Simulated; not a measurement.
# Cl6Br2SbSe3, PBE: a self-consistent calculation at fixed positions

Program: an electronic-structure code (development build), plane waves with its own PAW datasets. The cell is a known structure type with other elements put in, then strained and with its atoms displaced. It was generated, and needn't be a real material.

## Input

Lengths are in Å, energies in eV and positions fractional. Keys for the starting density, mixing and convergence are left out.

```yaml
crystal:
  lattice:
    - [6.894546, -0.015448, -0.038377]
    - [1.060753, 6.781537, 0.031893]
    - [0.872896, 0.161396, 7.488877]
  atoms:
    - { symbol: Cl, position: [0.701803, 0.703287, 0.466388] }
    - { symbol: Cl, position: [0.274361, 0.298026, 0.553426] }
    - { symbol: Cl, position: [0.845794, 0.242512, 0.500197] }
    - { symbol: Cl, position: [0.161953, 0.748904, 0.49752] }
    - { symbol: Br, position: [0.488035, 0.234074, 0.905636] }
    - { symbol: Br, position: [0.502197, 0.759407, 0.088827] }
    - { symbol: Sb, position: [0.981002, 0.495628, 0.512428] }
    - { symbol: Se, position: [0.669428, 0.227122, 0.15983] }
    - { symbol: Se, position: [0.338916, 0.772572, 0.804369] }
    - { symbol: Se, position: [0.993491, 0.013194, 0.00121] }
    - { symbol: Cl, position: [0.100296, 0.470627, 0.202013] }
    - { symbol: Cl, position: [0.897933, 0.550634, 0.782815] }
kpoints:
  mp_grid: { grid: [3, 3, 3], shift: [0.5, 0.5, 0.0] }
magnetization:
  spin_polarized: false
scf:
  occupations: { method: fermi_dirac }
  lower_state_search: "off"
hamiltonian:
  pseudopotentials: { kind: paw }
  xc: pbe
basis:
  ecutwfc: 420
```

## Result

- Free energy: -34934.8293 eV per cell, -2911.2358 eV per atom (its zero depends on the PAW datasets)
- Energy extrapolated to zero smearing: -34934.6853 eV per cell
- Valence electrons: 119
- k-points at the start of the run: 14
- Spin: not polarised

Electrons near each atom are the smooth valence density's integral over a sphere (radii in Å: Cl 1.28, Br 1.40, Sb 1.40, Se 1.40). The spheres may overlap, only waves up to 11 Å⁻¹ are summed, and the values aren't ionic charges.

| Atom | Electrons |
|---|---|
| Cl 1 | 6.30 |
| Cl 2 | 6.29 |
| Cl 3 | 6.42 |
| Cl 4 | 6.29 |
| Br 5 | 5.94 |
| Br 6 | 5.90 |
| Sb 7 | 14.01 |
| Se 8 | 14.64 |
| Se 9 | 14.55 |
| Se 10 | 14.52 |
| Cl 11 | 6.22 |
| Cl 12 | 6.45 |

Long-wave Fourier components of the smooth valence density, as its integral over the cell times exp(-iG·r), in electrons:

| h k l | d, Å | Re | Im |
|---|---|---|---|
| 0 0 1 | 7.493 | 3.11 | 3.34 |
| 0 1 0 | 6.782 | -8.65 | -0.69 |
| 1 0 0 | 6.777 | 14.9 | 1.77 |
| 1 0 1 | 5.311 | 3.30 | 0.79 |
| 1 1 0 | 5.195 | 11.4 | -2.97 |
| 0 1 1 | 5.098 | 9.83 | -4.39 |
| 0 1 -1 | 4.961 | 45.9 | -2.65 |
| 1 0 -1 | 4.783 | -30.5 | 1.77 |
| 1 1 1 | 4.487 | 41.7 | 1.76 |
| 1 -1 0 | 4.473 | -27.1 | 2.07 |
| 1 1 -1 | 4.080 | 16.7 | 4.65 |
| 1 -1 1 | 3.930 | 12.3 | 0.34 |
| 1 -1 -1 | 3.757 | 6.88 | 1.84 |
| 0 0 2 | 3.746 | 19.5 | -6.64 |

This state isn't known to be the ground state.
